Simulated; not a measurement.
# Cd2Te2I2, r2SCAN with spin-orbit coupling: a self-consistent calculation at fixed positions

Program: an electronic-structure code (development build), plane waves with its own PAW datasets. The cell is a known structure type with other elements put in, then strained and with its atoms displaced. It was generated, and needn't be a real material.

## Input

Lengths are in Å, energies in eV and positions fractional. Keys for the starting density, mixing and convergence are left out.

```yaml
crystal:
  lattice:
    - [7.771824, -0.002598, 0.015078]
    - [0.425811, 6.107334, 4.010844]
    - [-1.201392, -1.017029, 3.973498]
  atoms:
    - { symbol: Cd, position: [0.747917, 0.519945, 0.613638] }
    - { symbol: Cd, position: [0.24188, 0.487758, 0.370199] }
    - { symbol: Te, position: [0.093986, 0.246884, 0.923604] }
    - { symbol: Te, position: [0.902236, 0.753884, 0.076624] }
    - { symbol: I, position: [0.638836, 0.202924, 0.223012] }
    - { symbol: I, position: [0.36366, 0.796907, 0.782496] }
kpoints:
  mp_grid: { grid: [3, 3, 5], shift: [0.5, 0.5, 0.5] }
magnetization:
  noncollinear: true
  spin_orbit: true
scf:
  occupations: { method: fermi_dirac }
hamiltonian:
  pseudopotentials: { kind: paw_fr }
  xc: r2scan
basis:
  ecutwfc: 500
```

## Result

- Free energy: -45519.8798 eV per cell, -7586.6466 eV per atom (its zero depends on the PAW datasets)
- Energy extrapolated to zero smearing: -45519.7894 eV per cell
- Valence electrons: 106
- k-points at the start of the run: 23
- Spin: spinor wavefunctions, with every site's spin moment under 0.01 μB

Electrons near each atom are the smooth valence density's integral over a sphere (radii in Å: Cd 1.40, Te 1.40, I 1.40). The spheres may overlap, only waves up to 11 Å⁻¹ are summed, and the values aren't ionic charges.

| Atom | Electrons |
|---|---|
| Cd 1 | 18.50 |
| Cd 2 | 18.52 |
| Te 3 | 13.97 |
| Te 4 | 13.98 |
| I 5 | 15.01 |
| I 6 | 15.01 |

Long-wave Fourier components of the smooth valence density, as its integral over the cell times exp(-iG·r), in electrons:

| h k l | d, Å | Re | Im |
|---|---|---|---|
| 1 0 0 | 7.374 | 4.49 | 0.46 |
| 0 1 0 | 6.911 | -26.8 | 0.88 |
| 1 1 0 | 5.481 | -3.43 | -0.28 |
| 1 -1 0 | 4.695 | -7.44 | 0.56 |
| 1 0 -1 | 3.983 | 10.3 | -0.46 |
| 0 1 1 | 3.981 | 9.23 | 0.88 |
| 1 -1 -1 | 3.898 | 2.62 | 0.23 |
| 0 0 1 | 3.882 | 2.45 | -1.23 |
| 2 0 0 | 3.687 | -26.0 | -1.68 |
| 2 1 0 | 3.483 | -13.0 | 1.09 |
| 0 2 0 | 3.455 | -11.2 | -1.31 |
| 1 2 0 | 3.332 | 10.3 | -0.37 |
| 2 0 -1 | 3.219 | 38.9 | 0.26 |
| 1 1 1 | 3.208 | 39.5 | 0.77 |

This state isn't known to be the ground state.
